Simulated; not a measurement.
# PH5S, a composed functional: a self-consistent calculation at fixed positions

Program: an electronic-structure code (development build), plane waves with its own PAW datasets. The system is an isolated atom, molecule or cluster in a periodic box.

## Input

Lengths are in Å, energies in eV and positions fractional. Keys for the starting density, mixing and convergence are left out.

```yaml
crystal:
  lattice:
    - [11.151363, 0.0, 0.0]
    - [0.0, 10.879848, 0.0]
    - [0.0, 0.0, 11.152724]
  atoms:
    - { symbol: P, position: [0.515116384, 0.515900931, 0.500223351] }
    - { symbol: H, position: [0.473133203, 0.540966945, 0.396850615] }
    - { symbol: H, position: [0.447197187, 0.589606388, 0.545888513] }
    - { symbol: H, position: [0.557829946, 0.490808451, 0.603149385] }
    - { symbol: H, position: [0.578429978, 0.428557086, 0.45067682] }
    - { symbol: H, position: [0.603100974, 0.593196021, 0.485045298] }
    - { symbol: S, position: [0.396899026, 0.406803979, 0.524475272] }
kpoints:
  mp_grid: { grid: [1, 1, 1], shift: [0.0, 0.0, 0.0] }
magnetization:
  spin_polarized: false
scf:
  occupations: { method: gaussian, width: 0.0314 }
  lower_state_search: "off"
hamiltonian:
  pseudopotentials: { kind: paw }
  xc: { exchange: r2scan, correlation: pbesol }
basis:
  ecutwfc: 500
```

## Result

- Free energy: -1740.8231 eV per cell, -248.6890 eV per atom (its zero depends on the PAW datasets)
- Energy extrapolated to zero smearing: -1740.8018 eV per cell
- Valence electrons: 16
- k-points at the start of the run: 1
- Spin: not polarised

Electrons near each atom are the smooth valence density's integral over a sphere (radii in Å: P 1.39, H 0.66, S 1.32). The spheres may overlap, only waves up to 11 Å⁻¹ are summed, and the values aren't ionic charges.

| Atom | Electrons |
|---|---|
| P 1 | 7.55 |
| H 2 | 0.90 |
| H 3 | 0.94 |
| H 4 | 0.89 |
| H 5 | 0.89 |
| H 6 | 0.85 |
| S 7 | 5.58 |

Long-wave Fourier components of the smooth valence density, as its integral over the cell times exp(-iG·r), in electrons:

| h k l | d, Å | Re | Im |
|---|---|---|---|
| 0 0 1 | 11.153 | -14.6 | 0.77 |
| 1 0 0 | 11.151 | -13.5 | -2.10 |
| 0 1 0 | 10.880 | -13.7 | -1.91 |
| 1 0 1 | 7.886 | 12.8 | 1.38 |
| 1 0 -1 | 7.886 | 11.8 | 2.50 |
| 0 1 1 | 7.788 | 12.9 | 1.18 |
| 0 1 -1 | 7.788 | 12.0 | 2.34 |
| 1 1 0 | 7.787 | 9.91 | 2.74 |
| 1 -1 0 | 7.787 | 13.4 | 0.22 |
| 1 1 1 | 6.385 | -9.63 | -2.38 |
| 1 1 -1 | 6.385 | -8.28 | -2.69 |
| 1 -1 1 | 6.385 | -12.2 | 0.48 |
| 1 -1 -1 | 6.385 | -12.2 | -0.90 |
| 0 0 2 | 5.576 | 11.0 | -1.22 |

This state isn't known to be the ground state.
